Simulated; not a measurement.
# Ga2F6, HSE06: a self-consistent calculation at fixed positions

Program: an electronic-structure code (development build), plane waves with its own PAW datasets. The cell is strained, with displaced atoms. It was generated, and needn't be a real material.

## Input

Lengths are in Å, energies in eV and positions fractional. Keys for the starting density, mixing and convergence are left out.

```yaml
crystal:
  lattice:
    - [5.021203, -0.017024, 0.001853]
    - [-2.525345, 4.379682, -0.029657]
    - [-2.513916, 1.436907, 4.276817]
  atoms:
    - { symbol: Ga, position: [0.025987, 0.993923, 0.039647] }
    - { symbol: Ga, position: [0.491758, 0.504161, 0.481565] }
    - { symbol: F, position: [0.096934, 0.6104, 0.235473] }
    - { symbol: F, position: [0.361068, 0.230026, 0.206071] }
    - { symbol: F, position: [0.771105, 0.875247, 0.30026] }
    - { symbol: F, position: [0.849359, 0.34523, 0.762981] }
    - { symbol: F, position: [0.640016, 0.778674, 0.695672] }
    - { symbol: F, position: [0.254681, 0.098113, 0.809147] }
kpoints:
  mp_grid: { grid: [3, 3, 3], shift: [0, 0, 0] }
magnetization:
  spin_polarized: false
scf:
  occupations: { method: fermi_dirac }
hamiltonian:
  pseudopotentials: { kind: paw }
  xc: hse06
basis:
  ecutwfc: 420
```

## Result

The hybrid ran on the mesh above. Its free energy and density were then corrected to a 5×4×4 mesh, by adding the change that a PBE run showed between the two meshes.

- Free energy: -12418.2235 eV per cell, -1552.2779 eV per atom (its zero depends on the PAW datasets)
- Valence electrons: 68
- k-points at the start of the run: 14
- Spin: not polarised

Electrons near each atom are the smooth valence density's integral over a sphere (radii in Å: Ga 1.40, F 0.96). The spheres may overlap, only waves up to 11 Å⁻¹ are summed, and the values aren't ionic charges.

| Atom | Electrons |
|---|---|
| Ga 1 | 14.18 |
| Ga 2 | 12.75 |
| F 3 | 6.79 |
| F 4 | 6.92 |
| F 5 | 6.79 |
| F 6 | 6.78 |
| F 7 | 6.80 |
| F 8 | 6.82 |

Long-wave Fourier components of the smooth valence density, as its integral over the cell times exp(-iG·r), in electrons:

| h k l | d, Å | Re | Im |
|---|---|---|---|
| 0 0 1 | 4.287 | 0.81 | -3.80 |
| 0 1 0 | 4.155 | 3.15 | 0.25 |
| 1 -1 -1 | 4.126 | -0.39 | -3.34 |
| 1 0 0 | 4.106 | 1.32 | -0.67 |
| 1 -1 0 | 3.625 | 23.0 | -2.70 |
| 1 0 -1 | 3.608 | 25.6 | -4.34 |
| 0 1 1 | 3.593 | 23.2 | -5.39 |
| 0 1 -1 | 2.607 | 11.9 | -5.83 |
| 1 -1 -2 | 2.580 | 13.7 | 1.74 |
| 1 0 1 | 2.576 | 11.3 | -9.50 |
| 1 -2 -1 | 2.528 | 2.92 | 2.20 |
| 1 1 0 | 2.513 | 2.16 | -0.53 |
| 2 -1 -1 | 2.511 | 2.53 | -3.14 |
| 1 -1 1 | 2.223 | -2.52 | -10.3 |

This state isn't known to be the ground state.
